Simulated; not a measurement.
# Sn4Hf4, a composed functional: a self-consistent calculation at fixed positions

Program: an electronic-structure code (development build), plane waves with its own PAW datasets. The cell is strained, with displaced atoms. It was generated, and needn't be a real material.

## Input

Lengths are in Å, energies in eV and positions fractional. Keys for the starting density, mixing and convergence are left out.

```yaml
crystal:
  lattice:
    - [5.549545, -0.023903, 0.003528]
    - [-0.023903, 5.620501, 0.010126]
    - [0.003528, 0.010126, 5.59405]
  atoms:
    - { symbol: Sn, position: [0.834794, 0.871279, 0.862734] }
    - { symbol: Sn, position: [0.699985, 0.131466, 0.343823] }
    - { symbol: Sn, position: [0.322494, 0.659017, 0.133061] }
    - { symbol: Sn, position: [0.172384, 0.326672, 0.619647] }
    - { symbol: Hf, position: [0.14126, 0.146326, 0.174461] }
    - { symbol: Hf, position: [0.328763, 0.816851, 0.622298] }
    - { symbol: Hf, position: [0.628358, 0.356416, 0.87267] }
    - { symbol: Hf, position: [0.849147, 0.659313, 0.337406] }
kpoints:
  mp_grid: { grid: [3, 3, 3], shift: [0.0, 0.5, 0.0] }
magnetization:
  spin_polarized: false
scf:
  occupations: { method: fermi_dirac }
  lower_state_search: "off"
hamiltonian:
  pseudopotentials: { kind: paw }
  xc: { exchange: { rpw86: 0.5, pbe: 0.5 }, correlation: pbe }
basis:
  ecutwfc: 420
```

## Result

- Free energy: -87223.5512 eV per cell, -10902.9439 eV per atom (its zero depends on the PAW datasets)
- Energy extrapolated to zero smearing: -87223.4495 eV per cell
- Valence electrons: 160
- k-points at the start of the run: 14
- Spin: not polarised

Electrons near each atom are the smooth valence density's integral over a sphere (radii in Å: Sn 1.40, Hf 1.40). The spheres may overlap, only waves up to 11 Å⁻¹ are summed, and the values aren't ionic charges.

| Atom | Electrons |
|---|---|
| Sn 1 | 12.46 |
| Sn 2 | 12.55 |
| Sn 3 | 12.54 |
| Sn 4 | 12.51 |
| Hf 5 | 24.12 |
| Hf 6 | 23.97 |
| Hf 7 | 23.94 |
| Hf 8 | 24.02 |

Long-wave Fourier components of the smooth valence density, as its integral over the cell times exp(-iG·r), in electrons:

| h k l | d, Å | Re | Im |
|---|---|---|---|
| 0 1 0 | 5.620 | 0.95 | 3.34 |
| 0 0 1 | 5.594 | -1.59 | -9.08 |
| 1 0 0 | 5.549 | 3.76 | -2.42 |
| 0 1 1 | 3.972 | -3.48 | -24.2 |
| 1 -1 0 | 3.966 | 5.97 | -13.4 |
| 0 1 -1 | 3.958 | -2.35 | -15.3 |
| 1 0 1 | 3.942 | -1.83 | -17.3 |
| 1 0 -1 | 3.937 | -7.24 | 33.3 |
| 1 1 0 | 3.932 | 9.65 | -13.3 |
| 1 -1 -1 | 3.238 | 19.2 | 11.2 |
| 1 -1 1 | 3.233 | 19.5 | -22.0 |
| 1 1 1 | 3.222 | 14.9 | 27.1 |
| 1 1 -1 | 3.212 | 25.7 | -17.2 |
| 0 2 0 | 2.810 | -34.7 | -3.33 |

This state isn't known to be the ground state.
